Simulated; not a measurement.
# Sn4P4, PBE: a self-consistent calculation at fixed positions

Program: an electronic-structure code (development build), plane waves with its own PAW datasets. The cell is a slab in vacuum. It was generated, and needn't be a real material.

## Input

Lengths are in Å, energies in eV and positions fractional. Keys for the starting density, mixing and convergence are left out.

```yaml
crystal:
  lattice:
    - [3.806806, 0.0, 0.0]
    - [0.026898, 3.932276, 0.0]
    - [0.0, 0.0, 20.991946]
  atoms:
    - { symbol: Sn, position: [0.279301, 0.217443, 0.057534] }
    - { symbol: Sn, position: [0.722145, 0.685273, 0.206272] }
    - { symbol: Sn, position: [0.220296, 0.170106, 0.34761] }
    - { symbol: Sn, position: [0.731142, 0.649816, 0.493246] }
    - { symbol: P, position: [0.706043, 0.677515, 0.074395] }
    - { symbol: P, position: [0.179508, 0.211605, 0.214872] }
    - { symbol: P, position: [0.763363, 0.703452, 0.378508] }
    - { symbol: P, position: [0.269238, 0.082525, 0.514512] }
kpoints:
  mp_grid: { grid: [5, 5, 1], shift: [0.5, 0.5, 0.0] }
magnetization:
  spin_polarized: false
scf:
  occupations: { method: fermi_dirac }
  lower_state_search: "off"
hamiltonian:
  pseudopotentials: { kind: paw }
  xc: pbe
basis:
  ecutwfc: 420
```

## Result

- Free energy: -27117.8345 eV per cell, -3389.7293 eV per atom (its zero depends on the PAW datasets)
- Energy extrapolated to zero smearing: -27117.7734 eV per cell
- Valence electrons: 76
- k-points at the start of the run: 13
- Spin: not polarised

Electrons near each atom are the smooth valence density's integral over a sphere (radii in Å: Sn 1.40, P 1.39). The spheres may overlap, only waves up to 11 Å⁻¹ are summed, and the values aren't ionic charges.

| Atom | Electrons |
|---|---|
| Sn 1 | 12.18 |
| Sn 2 | 12.19 |
| Sn 3 | 12.12 |
| Sn 4 | 12.28 |
| P 5 | 4.45 |
| P 6 | 4.43 |
| P 7 | 4.50 |
| P 8 | 4.33 |

Long-wave Fourier components of the smooth valence density, as its integral over the cell times exp(-iG·r), in electrons:

| h k l | d, Å | Re | Im |
|---|---|---|---|
| 0 0 1 | 20.992 | -8.06 | -39.9 |
| 0 0 2 | 10.496 | 10.7 | -4.04 |
| 0 0 3 | 6.997 | -6.75 | -10.2 |
| 0 0 4 | 5.248 | 9.92 | -8.07 |
| 0 0 5 | 4.198 | -2.85 | -4.32 |
| 0 1 0 | 3.932 | -1.85 | -0.18 |
| 0 1 1 | 3.865 | 0.12 | -8.20 |
| 0 1 -1 | 3.865 | 2.00 | -8.43 |
| 1 0 0 | 3.807 | -2.49 | 0.24 |
| 1 0 1 | 3.746 | -2.84 | -7.91 |
| 1 0 -1 | 3.746 | -1.54 | -7.67 |
| 0 1 2 | 3.682 | 2.19 | 2.54 |
| 0 1 -2 | 3.682 | -5.12 | -5.41 |
| 1 0 2 | 3.579 | 1.41 | 2.57 |

This state isn't known to be the ground state.
